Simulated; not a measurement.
# H2Al2Sr, PBE: a self-consistent calculation at fixed positions

Program: an electronic-structure code (development build), plane waves with its own PAW datasets. The cell is strained, with displaced atoms. It was generated, and needn't be a real material.

## Input

Lengths are in Å, energies in eV and positions fractional. Keys for the starting density, mixing and convergence are left out.

```yaml
crystal:
  lattice:
    - [2.077401, 3.852054, 0.006203]
    - [-2.279804, 3.968911, 0.033735]
    - [-0.028726, 0.024057, 4.692563]
  atoms:
    - { symbol: H, position: [0.319014, 0.334338, 0.121792] }
    - { symbol: H, position: [0.697504, 0.637527, 0.914831] }
    - { symbol: Al, position: [0.33556, 0.331287, 0.430963] }
    - { symbol: Al, position: [0.677165, 0.637541, 0.556667] }
    - { symbol: Sr, position: [0.994806, 0.003132, 0.006762] }
kpoints:
  mp_grid: { grid: [5, 5, 4], shift: [0.5, 0.5, 0.5] }
magnetization:
  spin_polarized: false
scf:
  occupations: { method: fermi_dirac }
  lower_state_search: "off"
hamiltonian:
  pseudopotentials: { kind: paw }
  xc: pbe
basis:
  ecutwfc: 420
```

## Result

- Free energy: -4651.9288 eV per cell, -930.3858 eV per atom (its zero depends on the PAW datasets)
- Energy extrapolated to zero smearing: -4651.9222 eV per cell
- Valence electrons: 18
- k-points at the start of the run: 50
- Spin: not polarised

Electrons near each atom are the smooth valence density's integral over a sphere (radii in Å: H 0.66, Al 1.40, Sr 1.40). The spheres may overlap, only waves up to 11 Å⁻¹ are summed, and the values aren't ionic charges.

| Atom | Electrons |
|---|---|
| H 1 | 0.76 |
| H 2 | 0.68 |
| Al 3 | 2.47 |
| Al 4 | 2.26 |
| Sr 5 | 8.05 |

Long-wave Fourier components of the smooth valence density, as its integral over the cell times exp(-iG·r), in electrons:

| h k l | d, Å | Re | Im |
|---|---|---|---|
| 0 0 1 | 4.692 | 5.22 | -0.58 |
| 1 1 0 | 3.906 | 4.06 | 0.00 |
| 0 1 0 | 3.890 | 3.70 | -0.36 |
| 1 0 0 | 3.720 | 4.17 | 0.25 |
| 0 1 1 | 3.018 | 3.45 | -0.22 |
| 1 1 1 | 3.017 | 5.58 | -0.06 |
| 1 1 -1 | 2.988 | 3.26 | 0.04 |
| 0 1 -1 | 2.972 | 5.45 | 0.16 |
| 1 0 -1 | 2.923 | 5.52 | 0.29 |
| 1 0 1 | 2.907 | 3.26 | 0.17 |
| 0 0 2 | 2.346 | 3.72 | -0.34 |
| 1 2 0 | 2.288 | 4.20 | 0.12 |
| 2 1 0 | 2.185 | 3.72 | 0.11 |
| 1 -1 0 | 2.176 | 3.68 | 0.02 |

This state isn't known to be the ground state.
